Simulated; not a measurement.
# Bi2Ag2K4, PBE: a self-consistent calculation at fixed positions

Program: an electronic-structure code (development build), plane waves with its own PAW datasets. The cell is strained, with displaced atoms. It was generated, and needn't be a real material.

## Input

Lengths are in Å, energies in eV and positions fractional. Keys for the starting density, mixing and convergence are left out.

```yaml
crystal:
  lattice:
    - [5.16335, 4.36644, 0.165435]
    - [5.028067, -4.195964, 0.099942]
    - [-0.159076, -0.049471, -6.476612]
  atoms:
    - { symbol: Bi, position: [0.236794, 0.769147, 0.735064] }
    - { symbol: Bi, position: [0.792781, 0.230995, 0.263228] }
    - { symbol: Ag, position: [0.479448, 0.503371, 0.014683] }
    - { symbol: Ag, position: [0.510625, 0.477978, 0.475905] }
    - { symbol: K, position: [0.700917, 0.977406, 0.752678] }
    - { symbol: K, position: [0.343477, 0.037121, 0.267962] }
    - { symbol: K, position: [0.976111, 0.710105, 0.264505] }
    - { symbol: K, position: [0.05444, 0.338619, 0.725485] }
kpoints:
  mp_grid: { grid: [3, 3, 3], shift: [0.5, 0.0, 0.0] }
magnetization:
  spin_polarized: false
scf:
  occupations: { method: fermi_dirac, width: 0.0651 }
  lower_state_search: "off"
hamiltonian:
  pseudopotentials: { kind: paw }
  xc: pbe
basis:
  ecutwfc: 420
```

## Result

- Free energy: -46127.7035 eV per cell, -5765.9629 eV per atom (its zero depends on the PAW datasets)
- Energy extrapolated to zero smearing: -46127.7035 eV per cell
- Valence electrons: 104
- k-points at the start of the run: 14
- Spin: not polarised

Electrons near each atom are the smooth valence density's integral over a sphere (radii in Å: Bi 1.40, Ag 1.40, K 1.40). The spheres may overlap, only waves up to 11 Å⁻¹ are summed, and the values aren't ionic charges.

| Atom | Electrons |
|---|---|
| Bi 1 | 12.94 |
| Bi 2 | 12.96 |
| Ag 3 | 17.97 |
| Ag 4 | 18.02 |
| K 5 | 7.84 |
| K 6 | 7.84 |
| K 7 | 7.85 |
| K 8 | 7.86 |

Long-wave Fourier components of the smooth valence density, as the integral over the cell of the density times exp(-iG·r), in electrons:

| h k l | d, Å | Re | Im |
|---|---|---|---|
| 1 0 0 | 6.656 | -21.8 | -2.01 |
| 0 0 1 | 6.470 | -4.77 | -4.21 |
| 0 1 0 | 6.450 | -22.3 | -1.79 |
| 1 1 0 | 5.089 | 39.7 | 4.36 |
| 1 0 -1 | 4.744 | -15.2 | -5.03 |
| 0 1 -1 | 4.617 | 12.6 | 0.69 |
| 1 0 1 | 4.541 | 11.7 | 1.12 |
| 0 1 1 | 4.520 | -13.3 | 4.97 |
| 1 -1 0 | 4.279 | 4.21 | 1.31 |
| 1 1 -1 | 4.101 | 0.79 | 5.50 |
| 1 1 1 | 3.906 | -1.38 | -2.71 |
| 1 -1 -1 | 3.592 | 19.5 | 8.70 |
| 1 -1 1 | 3.546 | -14.8 | 1.73 |
| 2 0 0 | 3.328 | 13.3 | 4.76 |

This state isn't known to be the ground state.
